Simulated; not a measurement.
# Er3Zn11, r2SCAN: a self-consistent calculation at fixed positions

Program: an electronic-structure code (development build), plane waves with its own PAW datasets. The cell is a known structure type with other elements put in, then strained and with its atoms displaced. It was generated, and needn't be a real material.

## Input

Lengths are in Å, energies in eV and positions fractional. Keys for the starting density, mixing and convergence are left out.

```yaml
crystal:
  lattice:
    - [-2.163632, 6.560611, 4.386138]
    - [4.317613, 0.037171, -0.059744]
    - [2.273415, 6.508467, -4.254185]
  atoms:
    - { symbol: Er, position: [0.000983, 0.016639, 0.992045] }
    - { symbol: Zn, position: [0.474385, 0.466246, 0.505408] }
    - { symbol: Er, position: [0.292737, 0.012923, 0.295532] }
    - { symbol: Er, position: [0.715628, 0.019999, 0.707227] }
    - { symbol: Zn, position: [0.417274, 0.314482, 0.837346] }
    - { symbol: Zn, position: [0.15873, 0.295683, 0.545103] }
    - { symbol: Zn, position: [0.597506, 0.726543, 0.127467] }
    - { symbol: Zn, position: [0.862302, 0.724846, 0.403405] }
    - { symbol: Zn, position: [0.682266, 0.384497, 0.003028] }
    - { symbol: Zn, position: [0.021505, 0.362018, 0.287653] }
    - { symbol: Zn, position: [0.304436, 0.665586, 0.028841] }
    - { symbol: Zn, position: [0.981226, 0.667933, 0.696481] }
    - { symbol: Zn, position: [0.699535, 0.216983, 0.297579] }
    - { symbol: Zn, position: [0.312873, 0.829757, 0.66682] }
kpoints:
  mp_grid: { grid: [3, 5, 3], shift: [0.0, 0.5, 0.0] }
magnetization:
  spin_polarized: false
scf:
  occupations: { method: fermi_dirac }
  lower_state_search: standard
hamiltonian:
  pseudopotentials: { kind: paw }
  xc: r2scan
basis:
  ecutwfc: 500
```

## Result

- Free energy: -72876.2146 eV per cell, -5205.4439 eV per atom (its zero depends on the PAW datasets)
- Energy extrapolated to zero smearing: -72875.6141 eV per cell
- Valence electrons: 198
- k-points at the start of the run: 23
- Spin: not polarised

Electrons near each atom are the smooth valence density's integral over a sphere (radii in Å: Er 1.40, Zn 1.40). The spheres may overlap, only waves up to 11 Å⁻¹ are summed, and the values aren't ionic charges.

| Atom | Electrons |
|---|---|
| Er 1 | 19.92 |
| Zn 2 | 11.43 |
| Er 3 | 20.04 |
| Er 4 | 20.00 |
| Zn 5 | 11.40 |
| Zn 6 | 11.53 |
| Zn 7 | 11.59 |
| Zn 8 | 11.38 |
| Zn 9 | 11.69 |
| Zn 10 | 11.60 |
| Zn 11 | 11.47 |
| Zn 12 | 11.46 |
| Zn 13 | 11.37 |
| Zn 14 | 11.36 |

Long-wave Fourier components of the smooth valence density, as its integral over the cell times exp(-iG·r), in electrons:

| h k l | d, Å | Re | Im |
|---|---|---|---|
| 1 0 0 | 7.239 | -0.08 | -1.91 |
| 0 0 1 | 7.102 | -1.41 | -3.81 |
| 1 0 1 | 6.533 | -6.76 | 4.74 |
| 1 0 -1 | 4.288 | 3.46 | 8.77 |
| 0 1 1 | 4.120 | -0.73 | 6.80 |
| 1 -1 0 | 4.077 | 7.48 | -3.08 |
| 2 0 1 | 3.916 | 6.50 | -3.61 |
| 1 -1 -1 | 3.899 | 18.2 | 1.08 |
| 1 0 2 | 3.851 | 7.20 | -0.50 |
| 0 1 0 | 3.813 | 14.6 | -4.27 |
| 2 0 0 | 3.620 | -10.5 | 3.91 |
| 0 0 2 | 3.551 | -5.43 | -3.85 |
| 0 1 2 | 3.358 | -1.35 | 3.28 |
| 2 -1 0 | 3.339 | -3.03 | 1.45 |

This state isn't known to be the ground state.
